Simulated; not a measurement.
# Y4F4S4, r2SCAN: a self-consistent calculation at fixed positions

Program: an electronic-structure code (development build), plane waves with its own PAW datasets. The cell is strained, with displaced atoms. It was generated, and needn't be a real material.

## Input

Lengths are in Å, energies in eV and positions fractional. Keys for the starting density, mixing and convergence are left out.

```yaml
crystal:
  lattice:
    - [4.079619, -0.038766, 0.012874]
    - [-2.073382, 3.49602, 0.035598]
    - [0.052908, 0.199471, 16.774423]
  atoms:
    - { symbol: "Y", position: [0.988079, 0.056575, 0.994162] }
    - { symbol: "Y", position: [0.049889, 0.073001, 0.492769] }
    - { symbol: F, position: [0.991776, 0.954101, 0.263377] }
    - { symbol: F, position: [0.012658, 0.976179, 0.752991] }
    - { symbol: "Y", position: [0.325384, 0.615931, 0.235671] }
    - { symbol: "Y", position: [0.632074, 0.275873, 0.736008] }
    - { symbol: F, position: [0.337718, 0.688782, 0.754369] }
    - { symbol: F, position: [0.663175, 0.285515, 0.256528] }
    - { symbol: S, position: [0.308544, 0.630563, 0.092947] }
    - { symbol: S, position: [0.709989, 0.321875, 0.58086] }
    - { symbol: S, position: [0.325133, 0.647578, 0.420812] }
    - { symbol: S, position: [0.680991, 0.416057, 0.910975] }
kpoints:
  mp_grid: { grid: [5, 5, 1], shift: [0.0, 0.5, 0.0] }
magnetization:
  spin_polarized: false
scf:
  occupations: { method: fermi_dirac }
  lower_state_search: "off"
hamiltonian:
  pseudopotentials: { kind: paw }
  xc: r2scan
basis:
  ecutwfc: 500
```

## Result

- Free energy: -22327.0854 eV per cell, -1860.5904 eV per atom (its zero depends on the PAW datasets)
- Energy extrapolated to zero smearing: -22327.0854 eV per cell
- Valence electrons: 96
- k-points at the start of the run: 13
- Spin: not polarised

Electrons near each atom are the smooth valence density's integral over a sphere (radii in Å: Y 1.40, F 0.96, S 1.32). The spheres may overlap, only waves up to 11 Å⁻¹ are summed, and the values aren't ionic charges.

| Atom | Electrons |
|---|---|
| Y 1 | 8.77 |
| Y 2 | 9.00 |
| F 3 | 6.76 |
| F 4 | 6.79 |
| Y 5 | 8.80 |
| Y 6 | 8.86 |
| F 7 | 6.80 |
| F 8 | 6.77 |
| S 9 | 5.54 |
| S 10 | 5.50 |
| S 11 | 5.56 |
| S 12 | 5.43 |

Long-wave Fourier components of the smooth valence density, as its integral over the cell times exp(-iG·r), in electrons:

| h k l | d, Å | Re | Im |
|---|---|---|---|
| 0 0 1 | 16.770 | -1.00 | -0.14 |
| 0 0 2 | 8.385 | -16.4 | 0.40 |
| 0 0 3 | 5.590 | -0.52 | -0.36 |
| 0 0 4 | 4.193 | 42.7 | 3.29 |
| 1 -1 0 | 3.548 | 4.07 | 3.06 |
| 1 0 0 | 3.489 | 5.57 | -2.34 |
| 1 -1 -1 | 3.476 | -6.08 | 3.31 |
| 0 1 0 | 3.475 | 4.82 | -4.03 |
| 1 -1 1 | 3.467 | 8.93 | 0.45 |
| 1 0 1 | 3.428 | -5.33 | -0.32 |
| 0 1 1 | 3.420 | 2.43 | 5.35 |
| 1 0 -1 | 3.404 | 4.96 | 1.93 |
| 0 1 -1 | 3.387 | -5.85 | -0.14 |
| 0 0 5 | 3.354 | -3.05 | 0.60 |

This state isn't known to be the ground state.
